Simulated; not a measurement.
# IrMn3N, r2SCAN: a self-consistent calculation at fixed positions

Program: an electronic-structure code (development build), plane waves with its own PAW datasets. The cell matches entry 1009040 of the Crystallography Open Database, at 1.018 times its volume per atom.

## Input

Lengths are in Å, energies in eV and positions fractional. Keys for the starting density, mixing and convergence are left out.

```yaml
crystal:
  lattice:
    - [3.936888, 0.0, 0.0]
    - [0.0, 3.936888, 0.0]
    - [0.0, 0.0, 3.936888]
  atoms:
    - { symbol: Ir, position: [0.0, 0.0, 0.0] }
    - { symbol: Mn, position: [0.0, 0.5, 0.5] }
    - { symbol: Mn, position: [0.5, 0.0, 0.5] }
    - { symbol: Mn, position: [0.5, 0.5, 0.0] }
    - { symbol: "N", position: [0.5, 0.5, 0.5] }
kpoints:
  mp_grid: { grid: [5, 5, 5], shift: [0.0, 0.0, 0.0] }
magnetization:
  spin_polarized: false
scf:
  occupations: { method: fermi_dirac }
  lower_state_search: "off"
hamiltonian:
  pseudopotentials: { kind: paw }
  xc: r2scan
basis:
  ecutwfc: 500
```

## Result

- Free energy: -24043.8892 eV per cell, -4808.7778 eV per atom (its zero depends on the PAW datasets)
- Energy extrapolated to zero smearing: -24043.7584 eV per cell
- Valence electrons: 67
- k-points at the start of the run: 10
- Spin: not polarised

Electrons near each atom are the smooth valence density's integral over a sphere (radii in Å: Ir 1.40, Mn 1.40, N 1.02). The spheres may overlap, only waves up to 11 Å⁻¹ are summed, and the values aren't ionic charges.

| Atom | Electrons |
|---|---|
| Ir 1 | 15.85 |
| Mn 2 | 14.89 |
| Mn 3 | 14.89 |
| Mn 4 | 14.89 |
| N 5 | 5.13 |

Long-wave Fourier components of the smooth valence density, as its integral over the cell times exp(-iG·r), in electrons:

| h k l | d, Å | Re | Im |
|---|---|---|---|
| 0 0 1 | 3.937 | -3.47 | 0.00 |
| 0 1 0 | 3.937 | -3.47 | 0.00 |
| 1 0 0 | 3.937 | -3.47 | 0.00 |
| 0 1 1 | 2.784 | 2.37 | 0.00 |
| 0 1 -1 | 2.784 | 2.37 | 0.00 |
| 1 0 1 | 2.784 | 2.37 | 0.00 |
| 1 0 -1 | 2.784 | 2.37 | 0.00 |
| 1 1 0 | 2.784 | 2.37 | 0.00 |
| 1 -1 0 | 2.784 | 2.37 | 0.00 |
| 1 1 1 | 2.273 | 29.7 | 0.00 |
| 1 1 -1 | 2.273 | 29.7 | 0.00 |
| 1 -1 1 | 2.273 | 29.7 | 0.00 |
| 1 -1 -1 | 2.273 | 29.7 | 0.00 |
| 0 0 2 | 1.968 | 29.5 | 0.00 |

This state isn't known to be the ground state.
